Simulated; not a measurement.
# PrI3, PBE: a self-consistent calculation at fixed positions

Program: an electronic-structure code (development build), plane waves with its own PAW datasets. The system is an isolated atom, molecule or cluster in a periodic box.

## Input

Lengths are in Å, energies in eV and positions fractional. Keys for the starting density, mixing and convergence are left out.

```yaml
crystal:
  lattice:
    - [15.198463, 0.0, 0.0]
    - [0.0, 15.646568, 0.0]
    - [0.0, 0.0, 17.207364]
  atoms:
    - { symbol: Pr, position: [0.542809466, 0.585836216, 0.489344362], spin: 2 }
    - { symbol: I, position: [0.611492549, 0.377380895, 0.492735622] }
    - { symbol: I, position: [0.433390619, 0.622619105, 0.656849469] }
    - { symbol: I, position: [0.388507451, 0.598891537, 0.343150531] }
kpoints:
  mp_grid: { grid: [1, 1, 1], shift: [0.0, 0.0, 0.0] }
magnetization:
  spin_polarized: true
scf:
  occupations: { method: fermi_dirac }
hamiltonian:
  pseudopotentials: { kind: paw }
  xc: pbe
basis:
  ecutwfc: 420
```

## Result

- Free energy: -29475.4702 eV per cell, -7368.8676 eV per atom (its zero depends on the PAW datasets)
- Energy extrapolated to zero smearing: -29475.3356 eV per cell
- Valence electrons: 64
- k-points at the start of the run: 1
- Spin: collinear
- Total spin moment of the cell: about 2.2 μB

Electrons near each atom are the smooth valence density's integral over a sphere (radii in Å: Pr 1.40, I 1.40). The spheres may overlap, only waves up to 11 Å⁻¹ are summed, and the values aren't ionic charges. The spin moments are the program's own, from other spheres that don't overlap.

| Atom | Electrons | Spin moment, μB |
|---|---|---|
| Pr 1 | 10.26 | 2.44 |
| I 2 | 15.02 | -0.09 |
| I 3 | 15.02 | -0.08 |
| I 4 | 15.01 | -0.09 |

Long-wave Fourier components of the smooth valence density, as its integral over the cell times exp(-iG·r), in electrons:

| h k l | d, Å | Re | Im |
|---|---|---|---|
| 0 0 1 | 17.207 | -47.5 | -1.54 |
| 0 1 0 | 15.647 | -48.1 | 15.8 |
| 1 0 0 | 15.198 | -52.5 | -3.81 |
| 0 1 1 | 11.576 | 34.0 | -3.48 |
| 0 1 -1 | 11.576 | 37.4 | -8.49 |
| 1 0 1 | 11.391 | 36.3 | -4.67 |
| 1 0 -1 | 11.391 | 41.6 | -3.19 |
| 1 1 0 | 10.902 | 56.3 | -11.4 |
| 1 -1 0 | 10.902 | 22.8 | 17.9 |
| 1 1 1 | 9.209 | -35.9 | 7.10 |
| 1 1 -1 | 9.209 | -46.4 | 11.2 |
| 1 -1 1 | 9.209 | -17.7 | -2.91 |
| 1 -1 -1 | 9.209 | -17.7 | -4.78 |
| 0 0 2 | 8.604 | 14.3 | 2.85 |

This state isn't known to be the ground state.
